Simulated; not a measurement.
# Ga6Ta2Cd4Tm4, PBE: a self-consistent calculation at fixed positions

Program: an electronic-structure code (development build), plane waves with its own PAW datasets. The cell is a stack of two films. It was generated, and needn't be a real material.

## Input

Lengths are in Å, energies in eV and positions fractional. Keys for the starting density, mixing and convergence are left out.

```yaml
crystal:
  lattice:
    - [3.707189, -0.000217, -0.000756]
    - [-0.000217, 3.704971, 0.000178]
    - [-0.00485, 0.001141, 23.766424]
  atoms:
    - { symbol: Ga, position: [0.230522, 0.858699, 0.150146] }
    - { symbol: Ga, position: [0.766723, 0.370617, 0.343037] }
    - { symbol: Ta, position: [0.75607, 0.3373, 0.147993] }
    - { symbol: Ta, position: [0.275814, 0.833871, 0.340806] }
    - { symbol: Ga, position: [0.246889, 0.366824, 0.05429] }
    - { symbol: Ga, position: [0.726578, 0.882072, 0.244003] }
    - { symbol: Ga, position: [0.766334, 0.878625, 0.047199] }
    - { symbol: Ga, position: [0.293029, 0.354043, 0.243371] }
    - { symbol: Cd, position: [0.551081, 0.998998, 0.430194] }
    - { symbol: Cd, position: [0.57203, 0.989935, 0.575661] }
    - { symbol: Cd, position: [0.550592, 0.978162, 0.729573] }
    - { symbol: Cd, position: [0.551341, 0.98486, 0.868798] }
    - { symbol: Tm, position: [0.075636, 0.499557, 0.510725] }
    - { symbol: Tm, position: [0.072594, 0.518877, 0.653382] }
    - { symbol: Tm, position: [0.05205, 0.474391, 0.798559] }
    - { symbol: Tm, position: [0.035794, 0.530146, 0.944624] }
kpoints:
  mp_grid: { grid: [5, 5, 1], shift: [0.5, 0.5, 0.0] }
magnetization:
  spin_polarized: false
scf:
  occupations: { method: fermi_dirac, width: 0.0299 }
  lower_state_search: "off"
hamiltonian:
  pseudopotentials: { kind: paw }
  xc: pbe
basis:
  ecutwfc: 420
```

## Result

- Free energy: -127226.2173 eV per cell, -7951.6386 eV per atom (its zero depends on the PAW datasets)
- Energy extrapolated to zero smearing: -127226.1025 eV per cell
- Valence electrons: 276
- k-points at the start of the run: 13
- Spin: not polarised

Electrons near each atom are the smooth valence density's integral over a sphere (radii in Å: Ga 1.40, Ta 1.40, Cd 1.40, Tm 1.40). The spheres may overlap, only waves up to 11 Å⁻¹ are summed, and the values aren't ionic charges.

| Atom | Electrons |
|---|---|
| Ga 1 | 12.44 |
| Ga 2 | 12.47 |
| Ta 3 | 11.26 |
| Ta 4 | 11.33 |
| Ga 5 | 12.22 |
| Ga 6 | 12.28 |
| Ga 7 | 12.17 |
| Ga 8 | 12.29 |
| Cd 9 | 19.03 |
| Cd 10 | 18.93 |
| Cd 11 | 18.92 |
| Cd 12 | 18.91 |
| Tm 13 | 20.94 |
| Tm 14 | 20.91 |
| Tm 15 | 20.95 |
| Tm 16 | 20.91 |

Long-wave Fourier components of the smooth valence density, as its integral over the cell times exp(-iG·r), in electrons:

| h k l | d, Å | Re | Im |
|---|---|---|---|
| 0 0 1 | 23.766 | -5.44 | 8.55 |
| 0 0 2 | 11.883 | -5.90 | -1.28 |
| 0 0 3 | 7.922 | -9.40 | 2.46 |
| 0 0 4 | 5.942 | 0.00 | -6.89 |
| 0 0 5 | 4.753 | -3.54 | 1.88 |
| 0 0 6 | 3.961 | -2.27 | -7.20 |
| 1 0 0 | 3.707 | 6.32 | -3.92 |
| 0 1 0 | 3.705 | -7.70 | 5.97 |
| 1 0 -1 | 3.663 | 11.7 | -16.0 |
| 1 0 1 | 3.663 | 20.0 | 10.6 |
| 0 1 1 | 3.661 | -14.2 | -10.7 |
| 0 1 -1 | 3.661 | -4.59 | 12.9 |
| 1 0 -2 | 3.539 | 21.0 | 7.64 |
| 1 0 2 | 3.539 | 3.00 | -10.2 |

This state isn't known to be the ground state.
